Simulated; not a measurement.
# Sr2S2Cu2F2, r2SCAN +U: a self-consistent calculation at fixed positions

Program: an electronic-structure code (development build), plane waves with its own PAW datasets. The cell matches entry 1528746 of the Crystallography Open Database, at 1.006 times its volume per atom.

## Input

Lengths are in Å, energies in eV and positions fractional. Keys for the starting density, mixing and convergence are left out.

```yaml
crystal:
  lattice:
    - [3.96353435, 0.0, 0.0]
    - [0.0, 3.96353435, 0.0]
    - [0.0, 0.0, 8.6754914]
  atoms:
    - { symbol: Sr, position: [0.25, 0.25, 0.1677] }
    - { symbol: Sr, position: [0.75, 0.75, 0.8323] }
    - { symbol: S, position: [0.25, 0.25, 0.6648] }
    - { symbol: S, position: [0.75, 0.75, 0.3352] }
    - { symbol: Cu, position: [0.25, 0.75, 0.0] }
    - { symbol: Cu, position: [0.75, 0.25, 0.0] }
    - { symbol: F, position: [0.25, 0.75, 0.5] }
    - { symbol: F, position: [0.75, 0.25, 0.5] }
kpoints:
  mp_grid: { grid: [5, 5, 2], shift: [0.5, 0.5, 0.5] }
magnetization:
  spin_polarized: true
scf:
  occupations: { method: fermi_dirac }
hamiltonian:
  pseudopotentials: { kind: paw }
  xc: r2scan
  hubbard:
    projectors: all-electron-ortho-atomic
    sites: [{ species: Cu, l: d, u_eff: 2.97 }]
basis:
  ecutwfc: 500
```

## Result

- Free energy: -23794.8492 eV per cell, -2974.3561 eV per atom (its zero depends on the PAW datasets)
- Energy extrapolated to zero smearing: -23794.7939 eV per cell
- Valence electrons: 84
- k-points at the start of the run: 6
- Spin: collinear
- Total spin moment of the cell: about 3.6 μB

Electrons near each atom are the smooth valence density's integral over a sphere (radii in Å: Sr 1.40, S 1.32, Cu 1.40, F 0.96). The spheres may overlap, only waves up to 11 Å⁻¹ are summed, and the values aren't ionic charges. The spin moments are the program's own, from other spheres that don't overlap.

| Atom | Electrons | Spin moment, μB |
|---|---|---|
| Sr 1 | 8.40 | 0.02 |
| Sr 2 | 8.40 | 0.02 |
| S 3 | 4.93 | 0.89 |
| S 4 | 4.93 | 0.89 |
| Cu 5 | 18.84 | 0.06 |
| Cu 6 | 18.84 | 0.06 |
| F 7 | 6.57 | 0.45 |
| F 8 | 6.57 | 0.45 |

Long-wave Fourier components of the smooth valence density, as its integral over the cell times exp(-iG·r), in electrons:

| h k l | d, Å | Re | Im |
|---|---|---|---|
| 0 0 1 | 8.675 | 26.2 | 0.00 |
| 0 0 2 | 4.338 | 35.2 | 0.00 |
| 0 1 1 | 3.605 | -3.94 | 0.00 |
| 0 1 -1 | 3.605 | 3.94 | 0.00 |
| 1 0 1 | 3.605 | -3.94 | 0.00 |
| 1 0 -1 | 3.605 | 3.94 | 0.00 |
| 0 1 2 | 2.926 | -11.9 | 0.00 |
| 0 1 -2 | 2.926 | 11.9 | 0.00 |
| 1 0 2 | 2.926 | -11.9 | 0.00 |
| 1 0 -2 | 2.926 | 11.9 | 0.00 |
| 0 0 3 | 2.892 | 14.0 | 0.00 |
| 1 1 0 | 2.803 | 25.9 | 0.00 |
| 1 -1 0 | 2.803 | -25.9 | 0.00 |
| 1 1 1 | 2.667 | 15.4 | 0.00 |

This state isn't known to be the ground state.
